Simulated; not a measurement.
# Ce2V2N4, a composed functional: a self-consistent calculation at fixed positions

Program: an electronic-structure code (development build), plane waves with its own PAW datasets. The cell is a known structure type with other elements put in, then strained and with its atoms displaced. It was generated, and needn't be a real material.

## Input

Lengths are in Å, energies in eV and positions fractional. Keys for the starting density, mixing and convergence are left out.

```yaml
crystal:
  lattice:
    - [4.165427, -0.011697, 0.023926]
    - [-0.010736, 3.790813, 0.006611]
    - [0.045842, 0.0138, 7.956166]
  atoms:
    - { symbol: Ce, position: [0.262117, 0.745201, 0.864825] }
    - { symbol: Ce, position: [0.756886, 0.204308, 0.138813] }
    - { symbol: V, position: [0.282414, 0.758682, 0.417474] }
    - { symbol: V, position: [0.757781, 0.225411, 0.582415] }
    - { symbol: "N", position: [0.264235, 0.260705, 0.51012] }
    - { symbol: "N", position: [0.737818, 0.794664, 0.487563] }
    - { symbol: "N", position: [0.259327, 0.738071, 0.159605] }
    - { symbol: "N", position: [0.756965, 0.270536, 0.834755] }
kpoints:
  mp_grid: { grid: [4, 5, 3], shift: [0.5, 0.0, 0.0] }
magnetization:
  spin_polarized: false
scf:
  occupations: { method: fermi_dirac, width: 0.088 }
  lower_state_search: "off"
hamiltonian:
  pseudopotentials: { kind: paw }
  xc: { exchange: { pbe: 0.31, b88: 0.69 }, correlation: pbe }
basis:
  ecutwfc: 420
```

## Result

- Free energy: -20564.4018 eV per cell, -2570.5502 eV per atom (its zero depends on the PAW datasets)
- Energy extrapolated to zero smearing: -20564.1823 eV per cell
- Valence electrons: 70
- k-points at the start of the run: 30
- Spin: not polarised

Electrons near each atom are the smooth valence density's integral over a sphere (radii in Å: Ce 1.40, V 1.40, N 1.02). The spheres may overlap, only waves up to 11 Å⁻¹ are summed, and the values aren't ionic charges.

| Atom | Electrons |
|---|---|
| Ce 1 | 9.34 |
| Ce 2 | 9.32 |
| V 3 | 12.59 |
| V 4 | 12.75 |
| N 5 | 4.81 |
| N 6 | 4.91 |
| N 7 | 4.72 |
| N 8 | 4.71 |

Long-wave Fourier components of the smooth valence density, as its integral over the cell times exp(-iG·r), in electrons:

| h k l | d, Å | Re | Im |
|---|---|---|---|
| 0 0 1 | 7.956 | -12.0 | -0.14 |
| 1 0 0 | 4.165 | -2.54 | 0.20 |
| 0 0 2 | 3.978 | 12.4 | 0.04 |
| 0 1 0 | 3.791 | 3.66 | 0.23 |
| 1 0 1 | 3.708 | -4.45 | 0.60 |
| 1 0 -1 | 3.673 | 7.95 | -1.36 |
| 0 1 1 | 3.427 | 5.65 | -0.75 |
| 0 1 -1 | 3.417 | -9.50 | 1.63 |
| 1 0 2 | 2.893 | 14.2 | -2.30 |
| 1 0 -2 | 2.860 | -16.3 | 1.61 |
| 1 -1 0 | 2.812 | -23.6 | 5.81 |
| 1 1 0 | 2.796 | 23.4 | 0.30 |
| 0 1 2 | 2.749 | -14.5 | -1.61 |
| 0 1 -2 | 2.739 | 17.6 | 2.11 |

This state isn't known to be the ground state.
